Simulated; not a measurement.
# Pr3TeN, LDA: a self-consistent calculation at fixed positions

Program: an electronic-structure code (development build), plane waves with its own PAW datasets. The cell is a known structure type with other elements put in, then strained and with its atoms displaced. It was generated, and needn't be a real material.

## Input

Lengths are in Å, energies in eV and positions fractional. Keys for the starting density, mixing and convergence are left out.

```yaml
crystal:
  lattice:
    - [5.214154, 0.002406, -0.010405]
    - [0.002406, 5.229096, -0.003162]
    - [-0.010405, -0.003162, 5.228854]
  symmetry: { detect: false, time_reversal: true }
  atoms:
    - { symbol: Pr, position: [0.463839, 0.526432, 0.933555], spin: 2.0 }
    - { symbol: Pr, position: [0.989076, 0.522073, 0.508195], spin: 2.0 }
    - { symbol: Pr, position: [0.513906, 0.019215, 0.467365], spin: 2.0 }
    - { symbol: Te, position: [0.986624, 0.972509, 0.029357] }
    - { symbol: "N", position: [0.479293, 0.565687, 0.523152] }
kpoints:
  mp_grid: { grid: [4, 4, 4], shift: [0.0, 0.0, 0.5] }
magnetization:
  spin_polarized: true
  magnetic_field: 34.16
scf:
  occupations: { method: fermi_dirac }
  lower_state_search: standard
hamiltonian:
  pseudopotentials: { kind: paw }
  xc: lda
basis:
  ecutwfc: 420
```

## Result

- Free energy: -27461.3290 eV per cell, -5492.2658 eV per atom (its zero depends on the PAW datasets)
- Energy extrapolated to zero smearing: -27460.8674 eV per cell
- Valence electrons: 60
- k-points at the start of the run: 32
- Spin: collinear
- Total spin moment of the cell: about 8.7 μB

Electrons near each atom are the smooth valence density's integral over a sphere (radii in Å: Pr 1.40, Te 1.40, N 1.02). The spheres may overlap, only waves up to 11 Å⁻¹ are summed, and the values aren't ionic charges. The spin moments are the program's own, from other spheres that don't overlap.

| Atom | Electrons | Spin moment, μB |
|---|---|---|
| Pr 1 | 10.63 | 2.03 |
| Pr 2 | 10.50 | 2.31 |
| Pr 3 | 10.51 | 2.22 |
| Te 4 | 14.07 | 0.00 |
| N 5 | 4.78 | -0.10 |

Long-wave Fourier components of the smooth valence density, as its integral over the cell times exp(-iG·r), in electrons:

| h k l | d, Å | Re | Im |
|---|---|---|---|
| 0 1 0 | 5.229 | -0.59 | 5.87 |
| 0 0 1 | 5.229 | -1.71 | 0.69 |
| 1 0 0 | 5.214 | -0.67 | -0.15 |
| 0 1 -1 | 3.700 | 8.52 | 8.55 |
| 1 0 -1 | 3.700 | 7.13 | 2.43 |
| 0 1 1 | 3.695 | 7.34 | -6.11 |
| 1 1 0 | 3.694 | 7.48 | 4.16 |
| 1 -1 0 | 3.691 | 6.82 | 2.18 |
| 1 0 1 | 3.685 | 9.19 | -4.82 |
| 1 1 -1 | 3.022 | 21.4 | 0.07 |
| 1 -1 -1 | 3.018 | 23.5 | -0.98 |
| 1 -1 1 | 3.012 | 20.9 | 2.49 |
| 1 1 1 | 3.012 | 22.6 | 4.05 |
| 0 2 0 | 2.615 | 23.0 | -3.33 |

This state isn't known to be the ground state. An open f shell has many self-consistent states, and a run often ends in a higher one.
